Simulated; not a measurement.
# PrB2Co3, a composed functional: a self-consistent calculation at fixed positions

Program: an electronic-structure code (development build), plane waves with its own PAW datasets. The cell is a known structure type with other elements put in, then strained and with its atoms displaced. It was generated, and needn't be a real material.

## Input

Lengths are in Å, energies in eV and positions fractional. Keys for the starting density, mixing and convergence are left out.

```yaml
crystal:
  lattice:
    - [5.049793, -0.013631, 0.037001]
    - [-2.536702, 4.340272, -0.019256]
    - [0.022645, -0.000534, 3.104825]
  atoms:
    - { symbol: Pr, position: [0.974812, 0.979586, 0.979148] }
    - { symbol: B, position: [0.323064, 0.659277, 0.988835] }
    - { symbol: B, position: [0.684301, 0.33006, 0.983068] }
    - { symbol: Co, position: [0.509247, 0.01355, 0.516655] }
    - { symbol: Co, position: [0.473944, 0.490846, 0.503016] }
    - { symbol: Co, position: [0.031731, 0.536907, 0.503666] }
kpoints:
  mp_grid: { grid: [4, 4, 6], shift: [0.5, 0.0, 0.0] }
magnetization:
  spin_polarized: false
scf:
  occupations: { method: fermi_dirac }
  lower_state_search: "off"
hamiltonian:
  pseudopotentials: { kind: paw }
  xc: { exchange: rpbe, correlation: vwn5 }
basis:
  ecutwfc: 420
```

## Result

- Free energy: -22816.4557 eV per cell, -3802.7426 eV per atom (its zero depends on the PAW datasets)
- Energy extrapolated to zero smearing: -22816.2976 eV per cell
- Valence electrons: 70
- k-points at the start of the run: 48
- Spin: not polarised

Electrons near each atom are the smooth valence density's integral over a sphere (radii in Å: Pr 1.40, B 1.15, Co 1.39). The spheres may overlap, only waves up to 11 Å⁻¹ are summed, and the values aren't ionic charges.

| Atom | Electrons |
|---|---|
| Pr 1 | 10.67 |
| B 2 | 3.08 |
| B 3 | 2.93 |
| Co 4 | 17.31 |
| Co 5 | 17.22 |
| Co 6 | 17.42 |

Long-wave Fourier components of the smooth valence density, as its integral over the cell times exp(-iG·r), in electrons:

| h k l | d, Å | Re | Im |
|---|---|---|---|
| 1 -1 0 | 4.373 | -8.60 | 1.08 |
| 1 0 0 | 4.353 | -8.10 | -3.07 |
| 0 1 0 | 4.333 | -8.02 | 2.29 |
| 0 0 1 | 3.105 | -29.7 | 2.98 |
| 1 -1 1 | 2.547 | 14.6 | -1.16 |
| 1 0 1 | 2.542 | 14.7 | 3.48 |
| 2 -1 0 | 2.525 | -4.84 | -0.91 |
| 0 1 -1 | 2.524 | 14.3 | -1.67 |
| 0 1 1 | 2.523 | 14.3 | 0.68 |
| 1 -1 -1 | 2.516 | 14.4 | 0.48 |
| 1 -2 0 | 2.513 | -5.68 | 0.51 |
| 1 0 -1 | 2.513 | 14.7 | 4.84 |
| 1 1 0 | 2.502 | -4.62 | 10.1 |
| 2 -2 0 | 2.187 | 33.2 | 3.64 |

This state isn't known to be the ground state.
